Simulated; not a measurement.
# Cs2Ga2Zn2Se6, a composed functional: a self-consistent calculation at fixed positions

Program: an electronic-structure code (development build), plane waves with its own PAW datasets. The cell is a known structure type with other elements put in, at an estimated volume. It was generated, and needn't be a real material.

## Input

Lengths are in Å, energies in eV and positions fractional. Keys for the starting density, mixing and convergence are left out.

```yaml
crystal:
  lattice:
    - [4.089894, 0.0, 0.0]
    - [2.044947, -7.813706, 0.0]
    - [0.0, 0.0, -10.824513]
  atoms:
    - { symbol: Cs, position: [0.74448, 0.51104, 0.75] }
    - { symbol: Cs, position: [0.25552, 0.48896, 0.25] }
    - { symbol: Ga, position: [0.0, 0.0, 0.0] }
    - { symbol: Ga, position: [0.0, 0.0, 0.5] }
    - { symbol: Zn, position: [0.46034, 0.07932, 0.75] }
    - { symbol: Zn, position: [0.53966, 0.92068, 0.25] }
    - { symbol: Se, position: [0.3776, 0.2448, 0.94405] }
    - { symbol: Se, position: [0.6224, 0.7552, 0.44405] }
    - { symbol: Se, position: [0.6224, 0.7552, 0.05595] }
    - { symbol: Se, position: [0.3776, 0.2448, 0.55595] }
    - { symbol: Se, position: [0.05887, 0.88226, 0.75] }
    - { symbol: Se, position: [0.94113, 0.11774, 0.25] }
kpoints:
  mp_grid: { grid: [5, 3, 2], shift: [0.5, 0.0, 0.0] }
magnetization:
  spin_polarized: false
scf:
  occupations: { method: fermi_dirac }
  lower_state_search: "off"
hamiltonian:
  pseudopotentials: { kind: paw }
  xc: { exchange: pbe, correlation: pbe }
basis:
  ecutwfc: 420
```

## Result

- Free energy: -58368.1099 eV per cell, -4864.0092 eV per atom (its zero depends on the PAW datasets)
- Energy extrapolated to zero smearing: -58368.0912 eV per cell
- Valence electrons: 164
- k-points at the start of the run: 16
- Spin: not polarised

Electrons near each atom are the smooth valence density's integral over a sphere (radii in Å: Cs 1.40, Ga 1.40, Zn 1.40, Se 1.40). The spheres may overlap, only waves up to 11 Å⁻¹ are summed, and the values aren't ionic charges.

| Atom | Electrons |
|---|---|
| Cs 1 | 6.67 |
| Cs 2 | 6.67 |
| Ga 3 | 11.50 |
| Ga 4 | 11.50 |
| Zn 5 | 11.26 |
| Zn 6 | 11.26 |
| Se 7 | 14.91 |
| Se 8 | 14.91 |
| Se 9 | 14.91 |
| Se 10 | 14.91 |
| Se 11 | 14.97 |
| Se 12 | 14.97 |

Long-wave Fourier components of the smooth valence density, as the integral over the cell of the density times exp(-iG·r), in electrons:

| h k l | d, Å | Re | Im |
|---|---|---|---|
| 0 1 0 | 7.814 | 53.2 | 0.00 |
| 0 1 1 | 6.335 | 9.86 | 0.00 |
| 0 1 -1 | 6.335 | -9.86 | 0.00 |
| 0 0 2 | 5.412 | 4.08 | 0.00 |
| 0 1 2 | 4.449 | -4.07 | 0.00 |
| 0 1 -2 | 4.449 | -4.07 | 0.00 |
| 1 0 0 | 3.957 | -11.3 | 0.00 |
| 1 1 0 | 3.957 | -11.3 | 0.00 |
| 0 2 0 | 3.907 | -8.51 | 0.00 |
| 1 0 1 | 3.716 | 16.8 | 0.00 |
| 1 0 -1 | 3.716 | -16.8 | 0.00 |
| 1 1 1 | 3.716 | -16.8 | 0.00 |
| 1 1 -1 | 3.716 | 16.8 | 0.00 |
| 0 2 1 | 3.675 | -6.54 | 0.00 |

This state isn't known to be the ground state.
